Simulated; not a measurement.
# CuCrS2, a composed functional: a self-consistent calculation at fixed positions

Program: an electronic-structure code (development build), plane waves with its own PAW datasets. The cell is strained, with displaced atoms. It was generated, and needn't be a real material.

## Input

Lengths are in Å, energies in eV and positions fractional. Keys for the starting density, mixing and convergence are left out.

```yaml
crystal:
  lattice:
    - [3.494824, -0.041509, -0.026454]
    - [-1.78336, 3.082383, 0.002097]
    - [-0.023394, -2.064091, 6.298598]
  atoms:
    - { symbol: Cu, position: [0.143415, 0.29474, 0.444123], spin: 1.0 }
    - { symbol: Cr, position: [0.935153, 0.905757, 0.984787], spin: 3.0 }
    - { symbol: S, position: [0.303671, 0.491762, 0.731861] }
    - { symbol: S, position: [0.806616, 0.590812, 0.278643] }
kpoints:
  mp_grid: { grid: [4, 4, 2], shift: [0, 0, 0] }
magnetization:
  spin_polarized: true
scf:
  occupations: { method: fermi_dirac }
hamiltonian:
  pseudopotentials: { kind: paw }
  xc:
    exchange: pbe
    correlation: pbe
    exx: [{ coeff: 0.314, omega: 0.898 }, { coeff: 0.105 }]
basis:
  ecutwfc: 420
```

## Result

The hybrid ran on the mesh above. Its free energy and density were then corrected to a 6×6×3 mesh, by adding the change that a PBE run showed between the two meshes.

- Free energy: -11806.3919 eV per cell, -2951.5980 eV per atom (its zero depends on the PAW datasets)
- Valence electrons: 45
- k-points at the start of the run: 20
- Spin: collinear
- Total spin moment of the cell: about 3.0 μB

Electrons near each atom are the smooth valence density's integral over a sphere (radii in Å: Cu 1.40, Cr 1.40, S 1.32). The spheres may overlap, only waves up to 11 Å⁻¹ are summed, and the values aren't ionic charges. The spin moments are the program's own, from other spheres that don't overlap.

| Atom | Electrons | Spin moment, μB |
|---|---|---|
| Cu 1 | 19.57 | -0.15 |
| Cr 2 | 13.00 | 3.12 |
| S 3 | 5.96 | -0.16 |
| S 4 | 5.57 | -0.12 |

Long-wave Fourier components of the smooth valence density, as the integral over the cell of the density times exp(-iG·r), in electrons:

| h k l | d, Å | Re | Im |
|---|---|---|---|
| 0 0 1 | 6.290 | -5.67 | -4.81 |
| 0 0 2 | 3.145 | 15.3 | 11.8 |
| 1 -1 0 | 3.031 | 19.3 | 10.0 |
| 0 1 -1 | 3.025 | 16.0 | 16.5 |
| 1 0 0 | 2.959 | 17.5 | -7.68 |
| 1 -1 1 | 2.908 | 0.41 | -14.1 |
| 0 1 0 | 2.905 | -0.99 | -7.41 |
| 1 0 -1 | 2.876 | -0.44 | 17.9 |
| 1 -1 -1 | 2.582 | 0.40 | -10.2 |
| 0 1 -2 | 2.577 | 0.22 | -5.00 |
| 1 0 1 | 2.515 | -0.86 | 9.67 |
| 1 0 -2 | 2.370 | 8.09 | -11.4 |
| 0 1 1 | 2.369 | 6.38 | 17.5 |
| 1 -1 2 | 2.369 | 6.76 | 12.9 |

This state isn't known to be the ground state. The atoms' spin moments are those before the correction to the finer mesh. A hybrid can settle in a wrong state on a partly filled d or f shell, so these values are doubtful.
